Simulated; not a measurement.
# PbPt3, a composed functional: a self-consistent calculation at fixed positions

Program: an electronic-structure code (development build), plane waves with its own PAW datasets. The cell is a slab in vacuum. It was generated, and needn't be a real material.

## Input

Lengths are in Å, energies in eV and positions fractional. Keys for the starting density, mixing and convergence are left out.

```yaml
crystal:
  lattice:
    - [4.127149, 0.0, 0.0]
    - [-0.092693, -4.080004, 0.0]
    - [0.0, 0.0, 19.43621637]
  atoms:
    - { symbol: Pb, position: [0.017313, 0.036739, 0.56267208] }
    - { symbol: Pt, position: [0.974485, 0.473177, 0.43732792] }
    - { symbol: Pt, position: [0.519144, 0.445602, 0.55656211] }
    - { symbol: Pt, position: [0.541607, 0.026041, 0.46406425] }
kpoints:
  mp_grid: { grid: [4, 5, 1], shift: [0.0, 0.5, 0.0] }
magnetization:
  spin_polarized: false
scf:
  occupations: { method: fermi_dirac }
  lower_state_search: "off"
hamiltonian:
  pseudopotentials: { kind: paw }
  xc:
    exchange: { pbe: { weight: 1.0, kappa: 0.713, mu: 0.2076 } }
    correlation: { pbe: { weight: 1.0, beta: 0.0412 } }
efield:
  axis: 3
  dipole_correction: true
  amplitude: 0.207
basis:
  ecutwfc: 420
```

## Result

- Free energy: -49463.8086 eV per cell, -12365.9522 eV per atom (its zero depends on the PAW datasets)
- Energy extrapolated to zero smearing: -49463.7488 eV per cell
- Valence electrons: 68
- k-points at the start of the run: 11
- Spin: not polarised

Electrons near each atom are the smooth valence density's integral over a sphere (radii in Å: Pb 1.40, Pt 1.40). The spheres may overlap, only waves up to 11 Å⁻¹ are summed, and the values aren't ionic charges.

| Atom | Electrons |
|---|---|
| Pb 1 | 12.11 |
| Pt 2 | 16.72 |
| Pt 3 | 17.01 |
| Pt 4 | 16.94 |

Long-wave Fourier components of the smooth valence density, as its integral over the cell times exp(-iG·r), in electrons:

| h k l | d, Å | Re | Im |
|---|---|---|---|
| 0 0 1 | 19.436 | -63.1 | 0.60 |
| 0 0 2 | 9.718 | 49.5 | -0.75 |
| 0 0 3 | 6.479 | -30.8 | 0.21 |
| 0 0 4 | 4.859 | 11.2 | 0.96 |
| 1 0 0 | 4.126 | -3.63 | 6.30 |
| 0 1 0 | 4.080 | -3.43 | -11.3 |
| 1 0 1 | 4.036 | 5.62 | -9.16 |
| 1 0 -1 | 4.036 | 2.72 | -2.75 |
| 0 1 1 | 3.993 | 3.71 | 11.7 |
| 0 1 -1 | 3.993 | 1.59 | 9.24 |
| 0 0 5 | 3.887 | 5.68 | -2.47 |
| 1 0 2 | 3.798 | -8.21 | 10.6 |
| 1 0 -2 | 3.798 | -2.92 | -0.61 |
| 0 1 2 | 3.762 | -2.41 | -10.0 |

This state isn't known to be the ground state.
